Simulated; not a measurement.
# Mg2Co4O8, a composed functional: a self-consistent calculation at fixed positions

Program: an electronic-structure code (development build), plane waves with its own PAW datasets. The cell is a known structure type with other elements put in, then strained and with its atoms displaced. It was generated, and needn't be a real material.

## Input

Lengths are in Å, energies in eV and positions fractional. Keys for the starting density, mixing and convergence are left out.

```yaml
crystal:
  lattice:
    - [-0.007259, 4.204067, 4.159358]
    - [4.173776, -0.022515, 4.174614]
    - [4.162562, 4.20811, -0.011302]
  atoms:
    - { symbol: Mg, position: [0.997395, 0.029695, 0.982734] }
    - { symbol: Mg, position: [0.244382, 0.248211, 0.255882] }
    - { symbol: Co, position: [0.620074, 0.619885, 0.649159] }
    - { symbol: Co, position: [0.106341, 0.612679, 0.649624] }
    - { symbol: Co, position: [0.639165, 0.603318, 0.117307] }
    - { symbol: Co, position: [0.616365, 0.126694, 0.606847] }
    - { symbol: O, position: [0.390597, 0.355888, 0.37263] }
    - { symbol: O, position: [0.36459, 0.892087, 0.886789] }
    - { symbol: O, position: [0.364026, 0.380955, 0.881001] }
    - { symbol: O, position: [0.849071, 0.365083, 0.880243] }
    - { symbol: O, position: [0.893934, 0.361834, 0.386238] }
    - { symbol: O, position: [0.854265, 0.869556, 0.909105] }
    - { symbol: O, position: [0.378621, 0.868626, 0.374394] }
    - { symbol: O, position: [0.880122, 0.885522, 0.361462] }
kpoints:
  mp_grid: { grid: [4, 4, 4], shift: [0.0, 0.5, 0.5] }
magnetization:
  spin_polarized: false
scf:
  occupations: { method: fermi_dirac }
  lower_state_search: "off"
hamiltonian:
  pseudopotentials: { kind: paw }
  xc:
    exchange: { pbe: { weight: 1.0, kappa: 1.293, mu: 0.1205 } }
    correlation: pbesol
basis:
  ecutwfc: 420
```

## Result

- Free energy: -28677.8199 eV per cell, -2048.4157 eV per atom (its zero depends on the PAW datasets)
- Energy extrapolated to zero smearing: -28677.6918 eV per cell
- Valence electrons: 136
- k-points at the start of the run: 32
- Spin: not polarised

Electrons near each atom are the smooth valence density's integral over a sphere (radii in Å: Mg 1.40, Co 1.39, O 0.95). The spheres may overlap, only waves up to 11 Å⁻¹ are summed, and the values aren't ionic charges.

| Atom | Electrons |
|---|---|
| Mg 1 | 11.54 |
| Mg 2 | 11.31 |
| Co 3 | 16.62 |
| Co 4 | 16.43 |
| Co 5 | 16.67 |
| Co 6 | 16.70 |
| O 7 | 5.62 |
| O 8 | 5.60 |
| O 9 | 5.59 |
| O 10 | 5.72 |
| O 11 | 5.61 |
| O 12 | 5.56 |
| O 13 | 5.53 |
| O 14 | 5.57 |

Long-wave Fourier components of the smooth valence density, as its integral over the cell times exp(-iG·r), in electrons:

| h k l | d, Å | Re | Im |
|---|---|---|---|
| 0 1 0 | 4.854 | -13.8 | 6.93 |
| 0 0 1 | 4.836 | -8.63 | 14.0 |
| 1 0 0 | 4.830 | -11.5 | 14.3 |
| 1 1 1 | 4.819 | -7.63 | -15.8 |
| 1 0 1 | 4.217 | 1.42 | 1.32 |
| 1 1 0 | 4.173 | -1.69 | -1.92 |
| 0 1 1 | 4.172 | -5.70 | -0.80 |
| 0 1 -1 | 2.976 | 13.4 | 6.06 |
| 1 -1 0 | 2.972 | 13.7 | -2.45 |
| 1 1 2 | 2.959 | 14.2 | 3.22 |
| 2 1 1 | 2.957 | 13.9 | 4.24 |
| 1 2 1 | 2.951 | 13.8 | -2.05 |
| 1 0 -1 | 2.949 | 14.2 | 1.14 |
| 1 -1 1 | 2.546 | 23.6 | -21.5 |

This state isn't known to be the ground state.
